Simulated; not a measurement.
# N4C4Na4S4, a composed functional: a self-consistent calculation at fixed positions

Program: an electronic-structure code (development build), plane waves with its own PAW datasets. The cell is strained, with displaced atoms. It was generated, and needn't be a real material.

## Input

Lengths are in Å, energies in eV and positions fractional. Keys for the starting density, mixing and convergence are left out.

```yaml
crystal:
  lattice:
    - [4.151754, -0.004892, -0.015177]
    - [-0.006791, 5.779084, -0.034304]
    - [-0.049936, -0.081311, 13.568823]
  atoms:
    - { symbol: "N", position: [0.265867, 0.705725, 0.060999] }
    - { symbol: "N", position: [0.251358, 0.784407, 0.560647] }
    - { symbol: "N", position: [0.75174, 0.288028, 0.937562] }
    - { symbol: "N", position: [0.757427, 0.206921, 0.434511] }
    - { symbol: C, position: [0.23796, 0.874903, 0.112507] }
    - { symbol: C, position: [0.246584, 0.608962, 0.608673] }
    - { symbol: C, position: [0.758127, 0.129575, 0.883729] }
    - { symbol: C, position: [0.747858, 0.388133, 0.388827] }
    - { symbol: Na, position: [0.254502, 0.937001, 0.393058] }
    - { symbol: Na, position: [0.230277, 0.567592, 0.892051] }
    - { symbol: Na, position: [0.74846, 0.050449, 0.608714] }
    - { symbol: Na, position: [0.758393, 0.430215, 0.109377] }
    - { symbol: S, position: [0.262738, 0.115817, 0.187488] }
    - { symbol: S, position: [0.270688, 0.376285, 0.685507] }
    - { symbol: S, position: [0.753625, 0.872019, 0.80972] }
    - { symbol: S, position: [0.766217, 0.627297, 0.312545] }
kpoints:
  mp_grid: { grid: [4, 3, 2], shift: [0.0, 0.5, 0.0] }
magnetization:
  spin_polarized: false
scf:
  occupations: { method: gaussian, width: 0.0194 }
  lower_state_search: "off"
hamiltonian:
  pseudopotentials: { kind: paw }
  xc: { exchange: rpbe, correlation: lda }
basis:
  ecutwfc: 420
```

## Result

- Free energy: -12298.6309 eV per cell, -768.6644 eV per atom (its zero depends on the PAW datasets)
- Energy extrapolated to zero smearing: -12298.6309 eV per cell
- Valence electrons: 96
- k-points at the start of the run: 14
- Spin: not polarised

Electrons near each atom are the smooth valence density's integral over a sphere (radii in Å: N 1.02, C 1.06, Na 1.40, S 1.32). The spheres may overlap, only waves up to 11 Å⁻¹ are summed, and the values aren't ionic charges.

| Atom | Electrons |
|---|---|
| N 1 | 5.27 |
| N 2 | 5.25 |
| N 3 | 5.36 |
| N 4 | 5.21 |
| C 5 | 4.63 |
| C 6 | 4.59 |
| C 7 | 4.69 |
| C 8 | 4.52 |
| Na 9 | 8.22 |
| Na 10 | 8.21 |
| Na 11 | 8.20 |
| Na 12 | 8.20 |
| S 13 | 5.56 |
| S 14 | 5.56 |
| S 15 | 5.46 |
| S 16 | 5.53 |

Long-wave Fourier components of the smooth valence density, as its integral over the cell times exp(-iG·r), in electrons:

| h k l | d, Å | Re | Im |
|---|---|---|---|
| 0 0 1 | 13.568 | -0.34 | -0.05 |
| 0 0 2 | 6.784 | 7.85 | 0.02 |
| 0 1 0 | 5.779 | 0.01 | 0.78 |
| 0 1 -1 | 5.340 | -14.1 | -0.50 |
| 0 1 1 | 5.294 | -14.7 | -0.68 |
| 0 0 3 | 4.523 | -0.26 | -0.24 |
| 0 1 -2 | 4.425 | -0.26 | 0.36 |
| 0 1 2 | 4.373 | -0.61 | 0.16 |
| 1 0 0 | 4.152 | 0.88 | 0.07 |
| 1 0 -1 | 3.978 | 1.04 | 0.00 |
| 1 0 1 | 3.962 | 0.84 | 0.14 |
| 0 1 -3 | 3.582 | -1.98 | 0.41 |
| 1 0 -2 | 3.553 | 3.09 | -2.30 |
| 0 1 3 | 3.541 | -2.99 | -0.49 |

This state isn't known to be the ground state.
